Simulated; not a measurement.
# Si6Ag4Li6, PBE: a self-consistent calculation at fixed positions

Program: an electronic-structure code (development build), plane waves with its own PAW datasets. The cell is disordered. It was generated, and needn't be a real material.

## Input

Lengths are in Å, energies in eV and positions fractional. Keys for the starting density, mixing and convergence are left out.

```yaml
crystal:
  lattice:
    - [6.125157, -1.110691, 0.168278]
    - [0.377538, 6.012787, 0.277866]
    - [-0.155901, -0.041051, 6.959285]
  atoms:
    - { symbol: Si, position: [0.14649, 0.440971, 0.386185] }
    - { symbol: Si, position: [0.998102, 0.717075, 0.570661] }
    - { symbol: Si, position: [0.441986, 0.294998, 0.240008] }
    - { symbol: Si, position: [0.605504, 0.921247, 0.67458] }
    - { symbol: Ag, position: [0.957347, 0.815083, 0.965868] }
    - { symbol: Ag, position: [0.087217, 0.025194, 0.304945] }
    - { symbol: Ag, position: [0.160119, 0.424692, 0.005202] }
    - { symbol: Ag, position: [0.371113, 0.048931, 0.946082] }
    - { symbol: Li, position: [0.588074, 0.539233, 0.964069] }
    - { symbol: Li, position: [0.788404, 0.199919, 0.890512] }
    - { symbol: Li, position: [0.647652, 0.574358, 0.437808] }
    - { symbol: Li, position: [0.652665, 0.983515, 0.323987] }
    - { symbol: Si, position: [0.823605, 0.351321, 0.214873] }
    - { symbol: Si, position: [0.341861, 0.737624, 0.210363] }
    - { symbol: Li, position: [0.112346, 0.174307, 0.664759] }
    - { symbol: Li, position: [0.338102, 0.584701, 0.674128] }
kpoints:
  mp_grid: { grid: [3, 3, 3], shift: [0.5, 0.5, 0.0] }
magnetization:
  spin_polarized: false
scf:
  occupations: { method: fermi_dirac }
  lower_state_search: "off"
hamiltonian:
  pseudopotentials: { kind: paw }
  xc: pbe
basis:
  ecutwfc: 420
```

## Result

- Free energy: -35401.9953 eV per cell, -2212.6247 eV per atom (its zero depends on the PAW datasets)
- Energy extrapolated to zero smearing: -35401.9127 eV per cell
- Valence electrons: 118
- k-points at the start of the run: 14
- Spin: not polarised

Electrons near each atom are the smooth valence density's integral over a sphere (radii in Å: Si 1.40, Ag 1.40, Li 1.40). The spheres may overlap, only waves up to 11 Å⁻¹ are summed, and the values aren't ionic charges.

| Atom | Electrons |
|---|---|
| Si 1 | 3.78 |
| Si 2 | 3.14 |
| Si 3 | 3.57 |
| Si 4 | 3.06 |
| Ag 5 | 18.03 |
| Ag 6 | 18.26 |
| Ag 7 | 18.30 |
| Ag 8 | 18.19 |
| Li 9 | 2.90 |
| Li 10 | 2.93 |
| Li 11 | 3.03 |
| Li 12 | 3.10 |
| Si 13 | 3.50 |
| Si 14 | 3.40 |
| Li 15 | 2.78 |
| Li 16 | 2.97 |

Long-wave Fourier components of the smooth valence density, as its integral over the cell times exp(-iG·r), in electrons:

| h k l | d, Å | Re | Im |
|---|---|---|---|
| 0 0 1 | 6.955 | 38.4 | -11.2 |
| 1 0 0 | 6.186 | 23.7 | -28.3 |
| 0 1 0 | 5.986 | 18.7 | -0.29 |
| 1 0 1 | 4.647 | 1.35 | -25.0 |
| 0 1 1 | 4.629 | -4.50 | -5.05 |
| 1 0 -1 | 4.598 | 10.6 | -4.13 |
| 1 -1 0 | 4.573 | 14.6 | -10.7 |
| 0 1 -1 | 4.451 | 6.98 | 4.48 |
| 1 1 0 | 4.073 | -10.1 | 5.18 |
| 1 -1 -1 | 3.861 | -4.23 | 1.40 |
| 1 -1 1 | 3.782 | -4.38 | -18.5 |
| 1 1 1 | 3.568 | -28.5 | 3.20 |
| 0 0 2 | 3.478 | 23.0 | 22.5 |
| 1 1 -1 | 3.464 | -11.8 | 27.0 |

This state isn't known to be the ground state.
